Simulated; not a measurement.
# Hg2Bi4S8, a composed functional: a self-consistent calculation at fixed positions

Program: an electronic-structure code (development build), plane waves with its own PAW datasets. The cell is disordered. It was generated, and needn't be a real material.

## Input

Lengths are in Å, energies in eV and positions fractional. Keys for the starting density, mixing and convergence are left out.

```yaml
crystal:
  lattice:
    - [5.721239, 0.13724, -0.716616]
    - [-1.140956, 7.953225, 0.371507]
    - [-1.217453, 0.770574, 7.695267]
  atoms:
    - { symbol: Hg, position: [0.646418, 0.720397, 0.371576] }
    - { symbol: Hg, position: [0.891805, 0.387912, 0.463286] }
    - { symbol: Bi, position: [0.309969, 0.652651, 0.639548] }
    - { symbol: Bi, position: [0.0392, 0.009406, 0.522208] }
    - { symbol: Bi, position: [0.236184, 0.258371, 0.836689] }
    - { symbol: Bi, position: [0.190574, 0.510926, 0.113147] }
    - { symbol: S, position: [0.861829, 0.672015, 0.75308] }
    - { symbol: S, position: [0.406718, 0.347721, 0.503724] }
    - { symbol: S, position: [0.693827, 0.345377, 0.096686] }
    - { symbol: S, position: [0.918014, 0.952758, 0.911692] }
    - { symbol: S, position: [0.647498, 0.680139, 0.015248] }
    - { symbol: S, position: [0.567535, 0.998871, 0.605503] }
    - { symbol: S, position: [0.145124, 0.825511, 0.248611] }
    - { symbol: S, position: [0.302487, 0.152099, 0.241654] }
kpoints:
  mp_grid: { grid: [3, 3, 3], shift: [0.0, 0.5, 0.0] }
magnetization:
  spin_polarized: false
scf:
  occupations: { method: fermi_dirac }
  lower_state_search: "off"
hamiltonian:
  pseudopotentials: { kind: paw }
  xc: { exchange: r2scan, correlation: pbesol }
basis:
  ecutwfc: 500
```

## Result

- Free energy: -84649.0916 eV per cell, -6046.3637 eV per atom (its zero depends on the PAW datasets)
- Energy extrapolated to zero smearing: -84648.9520 eV per cell
- Valence electrons: 148
- k-points at the start of the run: 14
- Spin: not polarised

Electrons near each atom are the smooth valence density's integral over a sphere (radii in Å: Hg 1.40, Bi 1.40, S 1.32). The spheres may overlap, only waves up to 11 Å⁻¹ are summed, and the values aren't ionic charges.

| Atom | Electrons |
|---|---|
| Hg 1 | 18.51 |
| Hg 2 | 18.53 |
| Bi 3 | 12.60 |
| Bi 4 | 12.60 |
| Bi 5 | 12.66 |
| Bi 6 | 12.54 |
| S 7 | 5.16 |
| S 8 | 5.18 |
| S 9 | 5.09 |
| S 10 | 5.01 |
| S 11 | 5.07 |
| S 12 | 5.13 |
| S 13 | 5.13 |
| S 14 | 5.08 |

Long-wave Fourier components of the smooth valence density, as its integral over the cell times exp(-iG·r), in electrons:

| h k l | d, Å | Re | Im |
|---|---|---|---|
| 0 1 0 | 7.907 | -20.8 | 6.58 |
| 0 0 1 | 7.458 | -30.2 | -5.40 |
| 0 1 1 | 5.840 | 3.56 | 2.65 |
| 1 0 0 | 5.528 | 11.3 | -7.32 |
| 1 0 -1 | 5.122 | -16.6 | -17.0 |
| 0 1 -1 | 5.088 | -9.38 | -14.3 |
| 1 -1 0 | 4.716 | 17.4 | 13.6 |
| 1 -1 -1 | 4.677 | 8.83 | -6.54 |
| 1 1 0 | 4.366 | -9.54 | -13.6 |
| 1 1 -1 | 3.999 | 3.26 | 20.3 |
| 1 0 1 | 3.975 | 8.01 | -10.6 |
| 0 2 0 | 3.953 | -8.87 | 1.24 |
| 0 0 2 | 3.729 | 16.8 | 3.30 |
| 0 2 1 | 3.710 | 7.20 | -6.10 |

This state isn't known to be the ground state.
